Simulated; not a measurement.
# Be2Eu2Sb2, PBE: a self-consistent calculation at fixed positions

Program: an electronic-structure code (development build), plane waves with its own PAW datasets. The cell is a known structure type with other elements put in, then strained and with its atoms displaced. It was generated, and needn't be a real material.

## Input

Lengths are in Å, energies in eV and positions fractional. Keys for the starting density, mixing and convergence are left out.

```yaml
crystal:
  lattice:
    - [4.767486, 0.051638, 0.015998]
    - [-2.339024, 4.095142, -0.050408]
    - [0.025953, -0.079443, 7.850236]
  atoms:
    - { symbol: Be, position: [0.327807, 0.634292, 0.019507] }
    - { symbol: Be, position: [0.695677, 0.348907, 0.527045] }
    - { symbol: Eu, position: [0.965105, 0.015444, 0.17897] }
    - { symbol: Eu, position: [0.035395, 0.971749, 0.629164] }
    - { symbol: Sb, position: [0.290723, 0.673782, 0.36372] }
    - { symbol: Sb, position: [0.677582, 0.419624, 0.917945] }
kpoints:
  mp_grid: { grid: [4, 5, 3], shift: [0.0, 0.0, 0.5] }
magnetization:
  spin_polarized: false
scf:
  occupations: { method: fermi_dirac }
  lower_state_search: "off"
hamiltonian:
  pseudopotentials: { kind: paw }
  xc: pbe
basis:
  ecutwfc: 420
```

## Result

- Free energy: -30674.6223 eV per cell, -5112.4370 eV per atom (its zero depends on the PAW datasets)
- Energy extrapolated to zero smearing: -30673.7826 eV per cell
- Valence electrons: 68
- k-points at the start of the run: 31
- Spin: not polarised

Electrons near each atom are the smooth valence density's integral over a sphere (radii in Å: Be 1.31, Eu 1.40, Sb 1.40). The spheres may overlap, only waves up to 11 Å⁻¹ are summed, and the values aren't ionic charges.

| Atom | Electrons |
|---|---|
| Be 1 | 1.58 |
| Be 2 | 1.50 |
| Eu 3 | 14.82 |
| Eu 4 | 14.79 |
| Sb 5 | 13.19 |
| Sb 6 | 13.11 |

Long-wave Fourier components of the smooth valence density, as its integral over the cell times exp(-iG·r), in electrons:

| h k l | d, Å | Re | Im |
|---|---|---|---|
| 0 0 1 | 7.849 | -0.99 | -6.24 |
| 1 0 0 | 4.165 | 15.3 | -0.71 |
| 0 1 0 | 4.120 | 7.90 | 5.39 |
| 1 -1 0 | 4.088 | 13.0 | -4.51 |
| 0 0 2 | 3.924 | -2.10 | -1.63 |
| 1 0 -1 | 3.686 | 3.19 | 18.2 |
| 0 1 -1 | 3.679 | -14.8 | -7.96 |
| 1 0 1 | 3.673 | -13.6 | 13.7 |
| 1 -1 1 | 3.650 | 19.1 | -4.12 |
| 0 1 1 | 3.617 | -0.43 | -13.8 |
| 1 -1 -1 | 3.602 | -14.5 | -10.7 |
| 0 1 -2 | 2.871 | -6.91 | 23.6 |
| 1 0 -2 | 2.862 | -9.26 | 25.2 |
| 1 -1 2 | 2.854 | -5.32 | -28.4 |

This state isn't known to be the ground state.
